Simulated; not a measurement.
# Dy2Te2, PBE: a self-consistent calculation at fixed positions

Program: an electronic-structure code (development build), plane waves with its own PAW datasets. The cell matches entry 9008626 of the Crystallography Open Database, at 0.982 times its volume per atom.

## Input

Lengths are in Å, energies in eV and positions fractional. Keys for the starting density, mixing and convergence are left out.

```yaml
crystal:
  lattice:
    - [3.02767074, 6.05534147, 3.02767074]
    - [3.02767074, 0.0, 3.02767074]
    - [-3.02767074, 0.0, 3.02767074]
  atoms:
    - { symbol: Dy, position: [0.0, 0.0, 0.0], spin: 5.0 }
    - { symbol: Dy, position: [0.5, 0.0, 0.5], spin: -5.0 }
    - { symbol: Te, position: [0.0, 0.5, 0.5] }
    - { symbol: Te, position: [0.5, 0.5, 0.0] }
kpoints:
  mp_grid: { grid: [3, 5, 4], shift: [0.0, 0.0, 0.0] }
magnetization:
  spin_polarized: true
scf:
  occupations: { method: tetrahedron }
hamiltonian:
  pseudopotentials: { kind: paw }
  xc: pbe
basis:
  ecutwfc: 420
```

## Result

- Free energy: -35176.4794 eV per cell, -8794.1199 eV per atom (its zero depends on the PAW datasets)
- Valence electrons: 72
- k-points at the start of the run: 31 (the crystal's symmetry wasn't imposed)
- Spin: collinear
- Total spin moment of the cell: about 0.0 μB

Electrons near each atom are the smooth valence density's integral over a sphere (radii in Å: Dy 1.40, Te 1.40). The spheres may overlap, only waves up to 11 Å⁻¹ are summed, and the values aren't ionic charges. The spin moments are the program's own, from other spheres that don't overlap.

| Atom | Electrons | Spin moment, μB |
|---|---|---|
| Dy 1 | 17.92 | 4.43 |
| Dy 2 | 17.92 | -4.43 |
| Te 3 | 14.35 | -0.01 |
| Te 4 | 14.35 | 0.01 |

Long-wave Fourier components of the smooth valence density, as its integral over the cell times exp(-iG·r), in electrons:

| h k l | d, Å | Re | Im |
|---|---|---|---|
| 0 1 0 | 3.496 | 6.55 | 0.00 |
| 1 0 1 | 3.496 | 6.57 | 0.00 |
| 1 0 -1 | 3.496 | 6.57 | 0.00 |
| 2 1 0 | 3.496 | 6.56 | 0.00 |
| 1 1 1 | 3.028 | 44.4 | 0.00 |
| 1 1 -1 | 3.028 | 44.4 | 0.00 |
| 2 0 0 | 3.028 | 44.4 | 0.00 |
| 0 0 2 | 2.141 | 31.8 | 0.00 |
| 2 2 0 | 2.141 | 31.8 | 0.00 |
| 1 -1 -1 | 2.141 | 31.8 | 0.00 |
| 1 -1 1 | 2.141 | 31.8 | 0.00 |
| 3 1 1 | 2.141 | 31.8 | 0.00 |
| 3 1 -1 | 2.141 | 31.8 | 0.00 |
| 0 1 2 | 1.826 | 4.99 | 0.00 |

This state isn't known to be the ground state. An open f shell has many self-consistent states, and a run often ends in a higher one.
